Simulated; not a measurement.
# CrFe, PBE: a self-consistent calculation at fixed positions

Program: an electronic-structure code (development build), plane waves with its own PAW datasets. The cell is a known structure type with other elements put in, at an estimated volume. It was generated, and needn't be a real material.

## Input

Lengths are in Å, energies in eV and positions fractional. Keys for the starting density, mixing and convergence are left out.

```yaml
crystal:
  lattice:
    - [2.5429616, 0.0, 0.0]
    - [-1.2714808, 2.20226934, 0.0]
    - [0.0, 0.0, 4.11959779]
  atoms:
    - { symbol: Cr, position: [0.333333333, 0.666666667, 0.25], spin: 2.01, spin_axis: [0.0, 0.0, 1.0] }
    - { symbol: Fe, position: [0.666666667, 0.333333333, 0.75], spin: 2.68, spin_axis: [1.0, 0.0, 0.0] }
kpoints:
  mp_grid: { grid: [8, 8, 5], shift: [0.0, 0.0, 0.0] }
magnetization:
  noncollinear: true
  spin_orbit: false
scf:
  occupations: { method: methfessel_paxton, width: 0.0671 }
hamiltonian:
  pseudopotentials: { kind: paw }
  xc: pbe
basis:
  ecutwfc: 420
```

## Result

The moments were held by a constraint that the input above leaves out: spin_locking {"lock_directions": true}.

- Free energy: -7857.8408 eV per cell, -3928.9204 eV per atom (its zero depends on the PAW datasets)
- Energy extrapolated to zero smearing: -7857.8402 eV per cell
- Valence electrons: 30
- k-points at the start of the run: 30
- Spin: spinor wavefunctions, with every site's spin moment under 0.01 μB

Electrons near each atom are the smooth valence density's integral over a sphere (radii in Å: Cr 1.40, Fe 1.40). The spheres may overlap, only waves up to 11 Å⁻¹ are summed, and the values aren't ionic charges.

| Atom | Electrons |
|---|---|
| Cr 1 | 13.87 |
| Fe 2 | 16.14 |

Long-wave Fourier components of the smooth valence density, as its integral over the cell times exp(-iG·r), in electrons:

| h k l | d, Å | Re | Im |
|---|---|---|---|
| 0 0 1 | 4.120 | 0.00 | 2.09 |
| 0 1 0 | 2.202 | -8.18 | -1.66 |
| 1 0 0 | 2.202 | -8.18 | 1.66 |
| 1 -1 0 | 2.202 | -8.18 | -1.66 |
| 0 0 2 | 2.060 | -15.3 | 0.00 |
| 0 1 1 | 1.942 | 12.5 | -0.89 |
| 0 1 -1 | 1.942 | -12.5 | 0.89 |
| 1 0 1 | 1.942 | -12.5 | -0.89 |
| 1 0 -1 | 1.942 | 12.5 | 0.89 |
| 1 -1 1 | 1.942 | 12.5 | -0.89 |
| 1 -1 -1 | 1.942 | -12.5 | 0.89 |
| 0 1 2 | 1.504 | 5.21 | 1.24 |
| 0 1 -2 | 1.504 | 5.21 | 1.24 |
| 1 0 2 | 1.504 | 5.21 | -1.24 |
